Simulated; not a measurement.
# Se4CTl3, r2SCAN: a self-consistent calculation at fixed positions

Program: an electronic-structure code (development build), plane waves with its own PAW datasets. The cell is a known structure type with other elements put in, then strained and with its atoms displaced. It was generated, and needn't be a real material.

## Input

Lengths are in Å, energies in eV and positions fractional. Keys for the starting density, mixing and convergence are left out.

```yaml
crystal:
  lattice:
    - [-3.804481, 4.068383, 3.941522]
    - [3.786753, -4.017856, 3.873268]
    - [3.714316, 3.927691, -3.890995]
  atoms:
    - { symbol: Se, position: [0.334828, 0.325752, 0.340822] }
    - { symbol: Se, position: [0.667321, 0.01513, 0.004616] }
    - { symbol: Se, position: [0.001782, 0.990125, 0.657673] }
    - { symbol: Se, position: [0.009153, 0.680297, 0.994169] }
    - { symbol: C, position: [0.000607, 0.980839, 0.984001] }
    - { symbol: Tl, position: [0.993114, 0.491592, 0.500949] }
    - { symbol: Tl, position: [0.504566, 0.000634, 0.492203] }
    - { symbol: Tl, position: [0.498175, 0.488313, 0.977002] }
kpoints:
  mp_grid: { grid: [3, 4, 4], shift: [0.5, 0.0, 0.0] }
magnetization:
  spin_polarized: false
scf:
  occupations: { method: gaussian, width: 0.0113 }
  lower_state_search: "off"
hamiltonian:
  pseudopotentials: { kind: paw }
  xc: r2scan
basis:
  ecutwfc: 500
```

## Result

- Free energy: -56537.9066 eV per cell, -7067.2383 eV per atom (its zero depends on the PAW datasets)
- Energy extrapolated to zero smearing: -56537.9064 eV per cell
- Valence electrons: 107
- k-points at the start of the run: 26
- Spin: not polarised

Electrons near each atom are the smooth valence density's integral over a sphere (radii in Å: Se 1.40, C 1.06, Tl 1.40). The spheres may overlap, only waves up to 11 Å⁻¹ are summed, and the values aren't ionic charges.

| Atom | Electrons |
|---|---|
| Se 1 | 14.81 |
| Se 2 | 14.79 |
| Se 3 | 14.86 |
| Se 4 | 14.95 |
| C 5 | 3.30 |
| Tl 6 | 11.15 |
| Tl 7 | 11.17 |
| Tl 8 | 11.15 |

Long-wave Fourier components of the smooth valence density, as its integral over the cell times exp(-iG·r), in electrons:

| h k l | d, Å | Re | Im |
|---|---|---|---|
| 1 0 0 | 5.624 | 6.78 | -0.25 |
| 0 1 -1 | 5.553 | 8.48 | 3.08 |
| 1 -1 0 | 5.534 | 6.12 | -3.39 |
| 1 0 -1 | 5.423 | 5.79 | -0.74 |
| 0 0 1 | 5.407 | 5.54 | 1.39 |
| 0 1 0 | 5.399 | 8.53 | -1.20 |
| 1 -1 1 | 3.997 | 3.03 | 0.73 |
| 1 1 -1 | 3.907 | 7.36 | 0.56 |
| 1 -1 -1 | 3.750 | 0.46 | -2.77 |
| 2 -1 0 | 3.257 | -11.1 | -31.2 |
| 1 -2 1 | 3.225 | -13.1 | 26.7 |
| 2 0 -1 | 3.210 | -11.2 | -32.0 |
| 1 0 1 | 3.200 | -10.3 | 28.4 |
| 0 1 -2 | 3.179 | -9.82 | 29.3 |

This state isn't known to be the ground state.
